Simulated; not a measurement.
# Br4Zn12Se12, a composed functional: a self-consistent calculation at fixed positions

Program: an electronic-structure code (development build), plane waves with its own PAW datasets. The cell is a crystal's, with a point defect. It was generated, and needn't be a real material.

## Input

Lengths are in Å, energies in eV and positions fractional. Keys for the starting density, mixing and convergence are left out.

```yaml
crystal:
  lattice:
    - [6.654206, 0.029705, -0.022952]
    - [-0.968725, 13.246493, 0.018638]
    - [-0.539261, -0.549379, 6.65961]
  atoms:
    - { symbol: Br, position: [0.199941, 0.097471, 0.180539] }
    - { symbol: Br, position: [0.199853, 0.598648, 0.190779] }
    - { symbol: Br, position: [0.821393, 0.402654, 0.811621] }
    - { symbol: Br, position: [0.808346, 0.916621, 0.807266] }
    - { symbol: Zn, position: [0.228114, 0.205106, 0.545147] }
    - { symbol: Zn, position: [0.241796, 0.695232, 0.549084] }
    - { symbol: Zn, position: [0.550898, 0.106867, 0.403234] }
    - { symbol: Zn, position: [0.534438, 0.600027, 0.409822] }
    - { symbol: Zn, position: [0.403195, 0.275706, 0.216805] }
    - { symbol: Zn, position: [0.410822, 0.771905, 0.214262] }
    - { symbol: Zn, position: [0.782434, 0.299793, 0.455685] }
    - { symbol: Zn, position: [0.775748, 0.804237, 0.451471] }
    - { symbol: Zn, position: [0.443926, 0.394669, 0.599056] }
    - { symbol: Zn, position: [0.449177, 0.893634, 0.598364] }
    - { symbol: Se, position: [0.586625, 0.227412, 0.7833] }
    - { symbol: Zn, position: [0.606524, 0.72962, 0.778303] }
    - { symbol: Se, position: [0.358016, 0.060457, 0.701736] }
    - { symbol: Se, position: [0.387333, 0.564947, 0.727489] }
    - { symbol: Se, position: [0.70861, 0.184515, 0.131693] }
    - { symbol: Se, position: [0.739374, 0.685724, 0.131503] }
    - { symbol: Se, position: [0.128822, 0.361573, 0.376945] }
    - { symbol: Se, position: [0.151516, 0.85252, 0.366489] }
    - { symbol: Se, position: [0.632478, 0.430644, 0.292593] }
    - { symbol: Se, position: [0.621205, 0.932187, 0.282115] }
    - { symbol: Zn, position: [0.276571, 0.312227, 0.86319] }
    - { symbol: Se, position: [0.280606, 0.820463, 0.861702] }
    - { symbol: Se, position: [0.855488, 0.150469, 0.618799] }
    - { symbol: Se, position: [0.873594, 0.644165, 0.625695] }
kpoints:
  mp_grid: { grid: [3, 2, 3], shift: [0.5, 0.5, 0.0] }
magnetization:
  spin_polarized: false
scf:
  occupations: { method: fermi_dirac, width: 0.1279 }
  lower_state_search: "off"
hamiltonian:
  pseudopotentials: { kind: paw }
  xc: { exchange: rpw86, correlation: none }
basis:
  ecutwfc: 420
```

## Result

- Free energy: -116273.1952 eV per cell, -4152.6141 eV per atom (its zero depends on the PAW datasets)
- Energy extrapolated to zero smearing: -116272.9426 eV per cell
- Valence electrons: 364
- k-points at the start of the run: 9
- Spin: not polarised

Electrons near each atom are the smooth valence density's integral over a sphere (radii in Å: Br 1.40, Zn 1.40, Se 1.40). The spheres may overlap, only waves up to 11 Å⁻¹ are summed, and the values aren't ionic charges.

| Atom | Electrons |
|---|---|
| Br 1 | 6.11 |
| Br 2 | 6.15 |
| Br 3 | 6.10 |
| Br 4 | 6.09 |
| Zn 5 | 11.44 |
| Zn 6 | 11.45 |
| Zn 7 | 11.50 |
| Zn 8 | 11.42 |
| Zn 9 | 11.43 |
| Zn 10 | 11.46 |
| Zn 11 | 11.56 |
| Zn 12 | 11.40 |
| Zn 13 | 11.46 |
| Zn 14 | 11.55 |
| Se 15 | 15.12 |
| Zn 16 | 11.38 |
| Se 17 | 15.09 |
| Se 18 | 15.17 |
| Se 19 | 15.14 |
| Se 20 | 15.01 |
| Se 21 | 15.11 |
| Se 22 | 15.14 |
| Se 23 | 15.19 |
| Se 24 | 15.17 |
| Zn 25 | 11.24 |
| Se 26 | 15.06 |
| Se 27 | 15.19 |
| Se 28 | 15.07 |

Long-wave Fourier components of the smooth valence density, as its integral over the cell times exp(-iG·r), in electrons:

| h k l | d, Å | Re | Im |
|---|---|---|---|
| 0 1 0 | 13.207 | 1.42 | -0.99 |
| 0 0 1 | 6.658 | -77.2 | 1.41 |
| 1 0 0 | 6.612 | -78.6 | 3.31 |
| 0 2 0 | 6.604 | -72.2 | -0.48 |
| 0 1 -1 | 6.148 | 1.19 | 2.21 |
| 1 -1 0 | 6.099 | -9.16 | -3.81 |
| 0 1 1 | 5.761 | 3.26 | 4.16 |
| 1 1 0 | 5.742 | 2.72 | 0.36 |
| 1 0 -1 | 4.918 | -23.7 | 5.89 |
| 0 2 -1 | 4.890 | -32.4 | -2.29 |
| 1 -2 0 | 4.859 | -30.8 | -6.62 |
| 1 1 -1 | 4.614 | -0.31 | -1.97 |
| 1 -1 -1 | 4.603 | -2.03 | -3.99 |
| 0 2 1 | 4.510 | 22.9 | -3.19 |

This state isn't known to be the ground state.
